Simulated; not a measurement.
# Pr2AlB2, PBEsol +U with spin-orbit coupling: a self-consistent calculation at fixed positions

Program: an electronic-structure code (development build), plane waves with its own PAW datasets. The cell is a known structure type with other elements put in, at an estimated volume. It was generated, and needn't be a real material.

## Input

Lengths are in Å, energies in eV and positions fractional. Keys for the starting density, mixing and convergence are left out.

```yaml
crystal:
  lattice:
    - [0.0, 0.0, 3.886524]
    - [4.144531, -2.769463, 1.943262]
    - [4.144531, 2.769463, -1.943262]
  atoms:
    - { symbol: Pr, position: [0.5, 0.71231, 0.71231], spin: 2, spin_axis: [0.77467, 0.51765, -0.36322] }
    - { symbol: Pr, position: [0.5, 0.28769, 0.28769], spin: -2, spin_axis: [0.77467, 0.51765, -0.36322] }
    - { symbol: Al, position: [0.0, 0.0, 0.0] }
    - { symbol: B, position: [0.7896, 0.7104, 0.2896] }
    - { symbol: B, position: [0.2104, 0.2896, 0.7104] }
kpoints:
  mp_grid: { grid: [6, 4, 4], shift: [0.5, 0.5, 0.5] }
magnetization:
  noncollinear: true
  spin_orbit: true
scf:
  occupations: { method: fermi_dirac }
hamiltonian:
  pseudopotentials: { kind: paw_fr }
  xc: pbesol
  hubbard:
    projectors: all-electron-ortho-atomic
    sites: [{ species: Pr, l: f, u_eff: 3.32 }]
basis:
  ecutwfc: 420
```

## Result

- Free energy: -14524.0450 eV per cell, -2904.8090 eV per atom (its zero depends on the PAW datasets)
- Energy extrapolated to zero smearing: -14523.9823 eV per cell
- Valence electrons: 35
- k-points at the start of the run: 96
- Spin: spinor wavefunctions
- Total spin moment of the cell: about (0.0, 0.0, 0.0) μB

Electrons near each atom are the smooth valence density's integral over a sphere (radii in Å: Pr 1.40, Al 1.40, B 1.15). The spheres may overlap, only waves up to 11 Å⁻¹ are summed, and the values aren't ionic charges. The spin moments are the program's own, under a smooth weight round each atom that overlaps its neighbours', so an atom can show some of a neighbour's spin and they needn't add up to the total.

| Atom | Electrons | Spin moment (x, y, z), μB |
|---|---|---|
| Pr 1 | 10.52 | 1.47, 0.01, -0.68 |
| Pr 2 | 10.52 | -1.47, -0.01, 0.68 |
| Al 3 | 2.16 | 0.00, 0.00, 0.00 |
| B 4 | 2.48 | 0.00, 0.00, 0.00 |
| B 5 | 2.48 | 0.00, 0.00, 0.00 |

Eigenvalues of the Hubbard occupation matrices (spin and orbital together):

- Pr 1 4f: 0.01 0.01 0.01 0.01 0.01 0.01 0.02 0.02 0.02 0.02 0.02 0.03 0.98 0.98
- Pr 2 4f: 0.01 0.01 0.01 0.01 0.01 0.01 0.02 0.02 0.02 0.02 0.02 0.03 0.98 0.98

Long-wave Fourier components of the smooth valence density, as its integral over the cell times exp(-iG·r), in electrons:

| h k l | d, Å | Re | Im |
|---|---|---|---|
| 0 0 1 | 4.605 | -3.66 | 0.00 |
| 0 1 0 | 4.605 | -3.66 | 0.00 |
| 0 1 1 | 4.144 | -9.06 | 0.00 |
| 1 0 -1 | 3.519 | 0.63 | 0.00 |
| 1 1 0 | 3.519 | 0.63 | 0.00 |
| 1 0 0 | 3.182 | -10.7 | 0.00 |
| 1 1 -1 | 3.182 | -10.7 | 0.00 |
| 0 1 -1 | 2.769 | 8.02 | 0.00 |
| 1 0 -2 | 2.524 | 8.04 | 0.00 |
| 1 1 1 | 2.524 | 8.04 | 0.00 |
| 1 2 0 | 2.524 | 8.04 | 0.00 |
| 1 -1 -1 | 2.524 | 8.04 | 0.00 |
| 0 1 2 | 2.473 | 5.00 | 0.00 |
| 0 2 1 | 2.473 | 5.00 | 0.00 |

This state isn't known to be the ground state. An open f shell has many self-consistent states, and a run often ends in a higher one.
